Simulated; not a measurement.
# Mn4P4Rb4, PBE: a self-consistent calculation at fixed positions

Program: an electronic-structure code (development build), plane waves with its own PAW datasets. The cell is a slab in vacuum. It was generated, and needn't be a real material.

## Input

Lengths are in Å, energies in eV and positions fractional. Keys for the starting density, mixing and convergence are left out.

```yaml
crystal:
  lattice:
    - [8.095868, 0.0, 0.0]
    - [0.282875, 4.277377, 0.0]
    - [0.0, 0.0, 21.091038]
  atoms:
    - { symbol: Mn, position: [0.019385, 0.001725, 0.050099] }
    - { symbol: Mn, position: [0.000359, 0.996451, 0.247178] }
    - { symbol: Mn, position: [0.018422, 0.481412, 0.15338] }
    - { symbol: Mn, position: [0.994359, 0.455048, 0.351574] }
    - { symbol: P, position: [0.17615, 0.977602, 0.155563] }
    - { symbol: P, position: [0.188844, 0.921957, 0.350929] }
    - { symbol: P, position: [0.822986, 0.464297, 0.052341] }
    - { symbol: P, position: [0.866386, 0.447261, 0.243249] }
    - { symbol: Rb, position: [0.652056, 0.977544, 0.144592] }
    - { symbol: Rb, position: [0.669472, 0.973731, 0.353047] }
    - { symbol: Rb, position: [0.389923, 0.548222, 0.045989] }
    - { symbol: Rb, position: [0.368416, 0.473066, 0.25185] }
kpoints:
  mp_grid: { grid: [3, 4, 1], shift: [0.5, 0.0, 0.0] }
magnetization:
  spin_polarized: false
scf:
  occupations: { method: fermi_dirac }
  lower_state_search: "off"
hamiltonian:
  pseudopotentials: { kind: paw }
  xc: pbe
basis:
  ecutwfc: 420
```

## Result

- Free energy: -31682.0583 eV per cell, -2640.1715 eV per atom (its zero depends on the PAW datasets)
- Energy extrapolated to zero smearing: -31681.6543 eV per cell
- Valence electrons: 116
- k-points at the start of the run: 7
- Spin: not polarised

Electrons near each atom are the smooth valence density's integral over a sphere (radii in Å: Mn 1.40, P 1.39, Rb 1.40). The spheres may overlap, only waves up to 11 Å⁻¹ are summed, and the values aren't ionic charges.

| Atom | Electrons |
|---|---|
| Mn 1 | 14.04 |
| Mn 2 | 14.53 |
| Mn 3 | 14.43 |
| Mn 4 | 14.05 |
| P 5 | 4.52 |
| P 6 | 4.20 |
| P 7 | 4.26 |
| P 8 | 4.77 |
| Rb 9 | 7.50 |
| Rb 10 | 7.47 |
| Rb 11 | 7.46 |
| Rb 12 | 7.50 |

Long-wave Fourier components of the smooth valence density, as the integral over the cell of the density times exp(-iG·r), in electrons:

| h k l | d, Å | Re | Im |
|---|---|---|---|
| 0 0 1 | 21.091 | 27.2 | -83.5 |
| 0 0 2 | 10.546 | -21.8 | -16.3 |
| 1 0 0 | 8.078 | 45.7 | -1.23 |
| 1 0 1 | 7.544 | 8.84 | -37.7 |
| 1 0 -1 | 7.544 | 9.46 | 30.9 |
| 0 0 3 | 7.030 | 13.9 | -11.1 |
| 1 0 2 | 6.413 | -14.4 | -6.22 |
| 1 0 -2 | 6.413 | -8.68 | 5.84 |
| 1 0 3 | 5.303 | 6.62 | -2.56 |
| 1 0 -3 | 5.303 | 1.36 | 2.72 |
| 0 0 4 | 5.273 | -7.11 | -19.6 |
| 1 0 4 | 4.415 | -4.19 | -12.9 |
| 1 0 -4 | 4.415 | -2.60 | -0.77 |
| 0 1 0 | 4.277 | 0.61 | -2.05 |

This state isn't known to be the ground state. Spin polarisation was switched off, and a magnetic state may lie much lower.
